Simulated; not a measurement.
# N2CaC, a composed functional: a self-consistent calculation at fixed positions

Program: an electronic-structure code (development build), plane waves with its own PAW datasets. The cell matches entry 4124626 of the Crystallography Open Database, at 1.006 times its volume per atom.

## Input

Lengths are in Å, energies in eV and positions fractional. Keys for the starting density, mixing and convergence are left out.

```yaml
crystal:
  lattice:
    - [5.41139693, 0.0, 0.0]
    - [4.15022077, 3.4725836, 0.0]
    - [4.15022077, 1.50727447, 3.12841876]
  atoms:
    - { symbol: "N", position: [0.422, 0.422, 0.422] }
    - { symbol: "N", position: [0.578, 0.578, 0.578] }
    - { symbol: Ca, position: [0.0, 0.0, 0.0] }
    - { symbol: C, position: [0.5, 0.5, 0.5] }
kpoints:
  mp_grid: { grid: [6, 6, 6], shift: [0.0, 0.0, 0.0] }
magnetization:
  spin_polarized: false
scf:
  occupations: { method: cold, width: 0.0416 }
  lower_state_search: "off"
hamiltonian:
  pseudopotentials: { kind: paw }
  xc:
    exchange: { pbe: { weight: 1.0, kappa: 1.03, mu: 0.1748 } }
    correlation: pbesol
basis:
  ecutwfc: 420
```

## Result

- Free energy: -2827.7349 eV per cell, -706.9337 eV per atom (its zero depends on the PAW datasets)
- Energy extrapolated to zero smearing: -2827.7349 eV per cell
- Valence electrons: 24
- k-points at the start of the run: 32
- Spin: not polarised

Electrons near each atom are the smooth valence density's integral over a sphere (radii in Å: N 1.02, Ca 1.40, C 1.06). The spheres may overlap, only waves up to 11 Å⁻¹ are summed, and the values aren't ionic charges.

| Atom | Electrons |
|---|---|
| N 1 | 5.50 |
| N 2 | 5.50 |
| Ca 3 | 8.47 |
| C 4 | 5.74 |

Long-wave Fourier components of the smooth valence density, as its integral over the cell times exp(-iG·r), in electrons:

| h k l | d, Å | Re | Im |
|---|---|---|---|
| 1 1 1 | 4.973 | 3.73 | 0.00 |
| 0 0 1 | 3.128 | -2.86 | 0.00 |
| 0 1 0 | 3.128 | -2.86 | 0.00 |
| 1 0 0 | 3.128 | -2.86 | 0.00 |
| 0 1 1 | 2.941 | 11.5 | 0.00 |
| 1 0 1 | 2.941 | 11.5 | 0.00 |
| 1 1 0 | 2.941 | 11.5 | 0.00 |
| 2 2 2 | 2.487 | 0.63 | 0.00 |
| 1 1 2 | 2.429 | 4.09 | 0.00 |
| 1 2 1 | 2.429 | 4.09 | 0.00 |
| 2 1 1 | 2.429 | 4.09 | 0.00 |
| 2 1 2 | 2.182 | 6.53 | 0.00 |
| 1 2 2 | 2.182 | 6.53 | 0.00 |
| 2 2 1 | 2.182 | 6.53 | 0.00 |

This state isn't known to be the ground state.
